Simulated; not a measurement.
# In2CoTeO6, PBE: a self-consistent calculation at fixed positions

Program: an electronic-structure code (development build), plane waves with its own PAW datasets. The cell is a known structure type with other elements put in, then strained and with its atoms displaced. It was generated, and needn't be a real material.

## Input

Lengths are in Å, energies in eV and positions fractional. Keys for the starting density, mixing and convergence are left out.

```yaml
crystal:
  lattice:
    - [-2.73937, 2.750152, 3.823176]
    - [2.698717, -2.805127, 3.833305]
    - [2.676405, 2.742162, -3.86206]
  atoms:
    - { symbol: In, position: [0.241163, 0.737484, 0.511123] }
    - { symbol: In, position: [0.741527, 0.240774, 0.4947] }
    - { symbol: Co, position: [0.999185, 0.9818, 0.96698] }
    - { symbol: Te, position: [0.458808, 0.494333, 0.971302] }
    - { symbol: O, position: [0.265414, 0.238466, 0.51739] }
    - { symbol: O, position: [0.262313, 0.754726, 0.018882] }
    - { symbol: O, position: [0.739501, 0.762566, 0.484689] }
    - { symbol: O, position: [0.749226, 0.262119, 0.994765] }
    - { symbol: O, position: [0.277185, 0.244301, 0.99555] }
    - { symbol: O, position: [0.736917, 0.759747, 0.013439] }
kpoints:
  mp_grid: { grid: [4, 4, 5], shift: [0.5, 0.5, 0.5] }
magnetization:
  spin_polarized: false
scf:
  occupations: { method: fermi_dirac, width: 0.1068 }
  lower_state_search: "off"
hamiltonian:
  pseudopotentials: { kind: paw }
  xc: pbe
basis:
  ecutwfc: 420
```

## Result

- Free energy: -26696.2513 eV per cell, -2669.6251 eV per atom (its zero depends on the PAW datasets)
- Energy extrapolated to zero smearing: -26696.1673 eV per cell
- Valence electrons: 95
- k-points at the start of the run: 40
- Spin: not polarised

Electrons near each atom are the smooth valence density's integral over a sphere (radii in Å: In 1.40, Co 1.39, Te 1.40, O 0.95). The spheres may overlap, only waves up to 11 Å⁻¹ are summed, and the values aren't ionic charges.

| Atom | Electrons |
|---|---|
| In 1 | 11.22 |
| In 2 | 11.22 |
| Co 3 | 17.28 |
| Te 4 | 16.28 |
| O 5 | 5.88 |
| O 6 | 5.87 |
| O 7 | 5.75 |
| O 8 | 5.65 |
| O 9 | 5.86 |
| O 10 | 5.72 |

Long-wave Fourier components of the smooth valence density, as its integral over the cell times exp(-iG·r), in electrons:

| h k l | d, Å | Re | Im |
|---|---|---|---|
| 0 1 -1 | 4.493 | 0.85 | 0.44 |
| 1 0 0 | 4.432 | 0.43 | -2.77 |
| 1 0 -1 | 4.421 | -0.42 | -3.80 |
| 0 1 0 | 4.376 | 3.42 | 1.21 |
| 1 -1 0 | 3.886 | 16.3 | 0.58 |
| 1 1 -1 | 3.828 | 16.9 | -2.77 |
| 0 0 1 | 3.797 | 16.3 | 4.48 |
| 1 -1 1 | 2.745 | 25.4 | 3.94 |
| 0 2 -1 | 2.730 | 25.2 | 1.95 |
| 2 0 -1 | 2.724 | 25.2 | 2.71 |
| 1 1 -2 | 2.720 | 25.0 | -1.86 |
| 1 -1 -1 | 2.687 | 24.5 | -3.76 |
| 1 1 0 | 2.672 | 24.7 | 5.35 |
| 1 -2 1 | 2.355 | 3.21 | -2.66 |

This state isn't known to be the ground state.
